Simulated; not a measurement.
# In2S2O8Li2, r2SCAN: a self-consistent calculation at fixed positions

Program: an electronic-structure code (development build), plane waves with its own PAW datasets. The cell is a known structure type with other elements put in, at an estimated volume. It was generated, and needn't be a real material.

## Input

Lengths are in Å, energies in eV and positions fractional. Keys for the starting density, mixing and convergence are left out.

```yaml
crystal:
  lattice:
    - [2.99178, 4.577955, 0.0]
    - [2.99178, -4.577955, 0.0]
    - [0.0, 0.0, -6.631851]
  atoms:
    - { symbol: In, position: [0.851, 0.149, 0.75] }
    - { symbol: In, position: [0.149, 0.851, 0.25] }
    - { symbol: S, position: [0.5, 0.5, 0.0] }
    - { symbol: S, position: [0.5, 0.5, 0.5] }
    - { symbol: O, position: [0.7335, 0.7717, 0.75] }
    - { symbol: O, position: [0.2665, 0.2283, 0.25] }
    - { symbol: O, position: [0.7717, 0.7335, 0.25] }
    - { symbol: O, position: [0.2283, 0.2665, 0.75] }
    - { symbol: O, position: [0.2584, 0.7416, 0.4686] }
    - { symbol: O, position: [0.7416, 0.2584, 0.9686] }
    - { symbol: O, position: [0.7416, 0.2584, 0.5314] }
    - { symbol: O, position: [0.2584, 0.7416, 0.0314] }
    - { symbol: Li, position: [0.1641, 0.8359, 0.75] }
    - { symbol: Li, position: [0.8359, 0.1641, 0.25] }
kpoints:
  mp_grid: { grid: [4, 4, 3], shift: [0.0, 0.0, 0.5] }
magnetization:
  spin_polarized: false
scf:
  occupations: { method: fermi_dirac, width: 0.0404 }
  lower_state_search: "off"
hamiltonian:
  pseudopotentials: { kind: paw }
  xc: r2scan
basis:
  ecutwfc: 500
```

## Result

- Free energy: -17976.6717 eV per cell, -1284.0480 eV per atom (its zero depends on the PAW datasets)
- Energy extrapolated to zero smearing: -17976.6697 eV per cell
- Valence electrons: 92
- k-points at the start of the run: 14
- Spin: not polarised

Electrons near each atom are the smooth valence density's integral over a sphere (radii in Å: In 1.40, S 1.32, O 0.95, Li 1.40). The spheres may overlap, only waves up to 11 Å⁻¹ are summed, and the values aren't ionic charges.

| Atom | Electrons |
|---|---|
| In 1 | 13.18 |
| In 2 | 13.18 |
| S 3 | 4.61 |
| S 4 | 4.61 |
| O 5 | 5.60 |
| O 6 | 5.60 |
| O 7 | 5.60 |
| O 8 | 5.60 |
| O 9 | 5.73 |
| O 10 | 5.73 |
| O 11 | 5.73 |
| O 12 | 5.73 |
| Li 13 | 2.91 |
| Li 14 | 2.91 |

Long-wave Fourier components of the smooth valence density, as its integral over the cell times exp(-iG·r), in electrons:

| h k l | d, Å | Re | Im |
|---|---|---|---|
| 0 1 0 | 5.009 | 5.40 | 0.00 |
| 1 0 0 | 5.009 | 5.40 | 0.00 |
| 1 -1 0 | 4.578 | -1.40 | 0.00 |
| 0 1 1 | 3.997 | 15.2 | 0.00 |
| 0 1 -1 | 3.997 | -15.2 | 0.00 |
| 1 0 1 | 3.997 | -15.2 | 0.00 |
| 1 0 -1 | 3.997 | 15.2 | 0.00 |
| 1 -1 1 | 3.768 | -17.5 | 0.00 |
| 1 -1 -1 | 3.768 | 17.5 | 0.00 |
| 0 0 2 | 3.316 | -15.9 | 0.00 |
| 1 1 0 | 2.992 | 23.2 | 0.00 |
| 0 1 2 | 2.765 | -15.3 | 0.00 |
| 0 1 -2 | 2.765 | -15.3 | 0.00 |
| 1 0 2 | 2.765 | -15.3 | 0.00 |

This state isn't known to be the ground state.
